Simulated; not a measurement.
# Ba2YCu3O7, r2SCAN: a self-consistent calculation at fixed positions

Program: an electronic-structure code (development build), plane waves with its own PAW datasets. The cell is strained, with displaced atoms. It was generated, and needn't be a real material.

## Input

Lengths are in Å, energies in eV and positions fractional. Keys for the starting density, mixing and convergence are left out.

```yaml
crystal:
  lattice:
    - [3.95695, -0.071103, 0.081018]
    - [-0.072354, 3.995448, -0.020573]
    - [0.247244, -0.061696, 11.393218]
  atoms:
    - { symbol: Ba, position: [0.532072, 0.513684, 0.180517] }
    - { symbol: Ba, position: [0.482471, 0.460671, 0.813146] }
    - { symbol: "Y", position: [0.53123, 0.428156, 0.509412] }
    - { symbol: Cu, position: [0.006917, 0.014474, 0.015582] }
    - { symbol: Cu, position: [0.972451, 0.001946, 0.352258] }
    - { symbol: Cu, position: [0.026578, 0.051525, 0.651098] }
    - { symbol: O, position: [0.003066, 0.906941, 0.158718] }
    - { symbol: O, position: [0.007871, 0.994034, 0.840942] }
    - { symbol: O, position: [0.484713, 0.959682, 0.383545] }
    - { symbol: O, position: [0.482359, 0.991121, 0.621209] }
    - { symbol: O, position: [0.044661, 0.516326, 0.382695] }
    - { symbol: O, position: [0.032137, 0.46768, 0.603654] }
    - { symbol: O, position: [0.032576, 0.490646, 0.017788] }
kpoints:
  mp_grid: { grid: [5, 5, 2], shift: [0.0, 0.0, 0.0] }
magnetization:
  spin_polarized: false
scf:
  occupations: { method: fermi_dirac }
  lower_state_search: "off"
hamiltonian:
  pseudopotentials: { kind: paw }
  xc: r2scan
basis:
  ecutwfc: 500
```

## Result

- Free energy: -39667.8426 eV per cell, -3051.3725 eV per atom (its zero depends on the PAW datasets)
- Energy extrapolated to zero smearing: -39667.7718 eV per cell
- Valence electrons: 130
- k-points at the start of the run: 26
- Spin: not polarised

Electrons near each atom are the smooth valence density's integral over a sphere (radii in Å: Ba 1.40, Y 1.40, Cu 1.40, O 0.95). The spheres may overlap, only waves up to 11 Å⁻¹ are summed, and the values aren't ionic charges.

| Atom | Electrons |
|---|---|
| Ba 1 | 7.45 |
| Ba 2 | 7.40 |
| Y 3 | 9.00 |
| Cu 4 | 19.50 |
| Cu 5 | 18.73 |
| Cu 6 | 19.30 |
| O 7 | 5.77 |
| O 8 | 5.63 |
| O 9 | 5.65 |
| O 10 | 5.73 |
| O 11 | 5.63 |
| O 12 | 5.77 |
| O 13 | 5.62 |

Long-wave Fourier components of the smooth valence density, as the integral over the cell of the density times exp(-iG·r), in electrons:

| h k l | d, Å | Re | Im |
|---|---|---|---|
| 0 0 1 | 11.385 | -11.8 | -1.76 |
| 0 0 2 | 5.693 | 9.12 | -5.60 |
| 0 1 0 | 3.993 | 34.9 | -6.79 |
| 1 0 0 | 3.952 | 45.8 | -3.78 |
| 0 0 3 | 3.795 | 35.0 | -6.21 |
| 1 0 1 | 3.783 | 15.6 | -3.16 |
| 0 1 -1 | 3.780 | -9.41 | 5.16 |
| 0 1 1 | 3.757 | 9.04 | 4.45 |
| 1 0 -1 | 3.686 | 4.93 | 2.25 |
| 1 0 2 | 3.312 | 3.34 | -3.75 |
| 0 1 -2 | 3.284 | 0.78 | -3.65 |
| 0 1 2 | 3.255 | -7.52 | -2.93 |
| 1 0 -2 | 3.185 | 10.5 | 1.92 |
| 1 -1 0 | 2.861 | 38.8 | 3.00 |

This state isn't known to be the ground state.
